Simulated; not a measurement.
# YTaSr2O6, a composed functional: a self-consistent calculation at fixed positions

Program: an electronic-structure code (development build), plane waves with its own PAW datasets. The cell is a known structure type with other elements put in, at an estimated volume. It was generated, and needn't be a real material.

## Input

Lengths are in Å, energies in eV and positions fractional. Keys for the starting density, mixing and convergence are left out.

```yaml
crystal:
  lattice:
    - [0.0, 4.137263, 4.137263]
    - [4.137263, 0.0, 4.137263]
    - [4.137263, 4.137263, 0.0]
  atoms:
    - { symbol: "Y", position: [0.0, 0.0, 0.0] }
    - { symbol: Ta, position: [0.5, 0.5, 0.5] }
    - { symbol: Sr, position: [0.25, 0.25, 0.25] }
    - { symbol: Sr, position: [0.75, 0.75, 0.75] }
    - { symbol: O, position: [0.74, 0.26, 0.26] }
    - { symbol: O, position: [0.26, 0.74, 0.26] }
    - { symbol: O, position: [0.26, 0.74, 0.74] }
    - { symbol: O, position: [0.74, 0.26, 0.74] }
    - { symbol: O, position: [0.26, 0.26, 0.74] }
    - { symbol: O, position: [0.74, 0.74, 0.26] }
kpoints:
  mp_grid: { grid: [4, 4, 4], shift: [0.0, 0.0, 0.0] }
magnetization:
  spin_polarized: false
scf:
  occupations: { method: fermi_dirac }
  lower_state_search: "off"
hamiltonian:
  pseudopotentials: { kind: paw }
  xc: { exchange: rpbe, correlation: lyp }
basis:
  ecutwfc: 420
```

## Result

- Free energy: -24323.5776 eV per cell, -2432.3578 eV per atom (its zero depends on the PAW datasets)
- Energy extrapolated to zero smearing: -24323.5776 eV per cell
- Valence electrons: 80
- k-points at the start of the run: 8
- Spin: not polarised

Electrons near each atom are the smooth valence density's integral over a sphere (radii in Å: Y 1.40, Ta 1.40, Sr 1.40, O 0.95). The spheres may overlap, only waves up to 11 Å⁻¹ are summed, and the values aren't ionic charges.

| Atom | Electrons |
|---|---|
| Y 1 | 9.46 |
| Ta 2 | 11.94 |
| Sr 3 | 7.96 |
| Sr 4 | 7.96 |
| O 5 | 5.78 |
| O 6 | 5.78 |
| O 7 | 5.78 |
| O 8 | 5.78 |
| O 9 | 5.78 |
| O 10 | 5.78 |

Long-wave Fourier components of the smooth valence density, as the integral over the cell of the density times exp(-iG·r), in electrons:

| h k l | d, Å | Re | Im |
|---|---|---|---|
| 0 0 1 | 4.777 | -3.61 | 0.00 |
| 0 1 0 | 4.777 | -3.61 | 0.00 |
| 1 0 0 | 4.777 | -3.61 | 0.00 |
| 1 1 1 | 4.777 | -3.61 | 0.00 |
| 0 1 1 | 4.137 | 13.9 | 0.00 |
| 1 0 1 | 4.137 | 13.9 | 0.00 |
| 1 1 0 | 4.137 | 13.9 | 0.00 |
| 0 1 -1 | 2.925 | 11.5 | 0.00 |
| 1 0 -1 | 2.925 | 11.5 | 0.00 |
| 1 1 2 | 2.925 | 11.5 | 0.00 |
| 1 2 1 | 2.925 | 11.5 | 0.00 |
| 1 -1 0 | 2.925 | 11.5 | 0.00 |
| 2 1 1 | 2.925 | 11.5 | 0.00 |
| 0 1 2 | 2.495 | -0.35 | 0.00 |

This state isn't known to be the ground state.
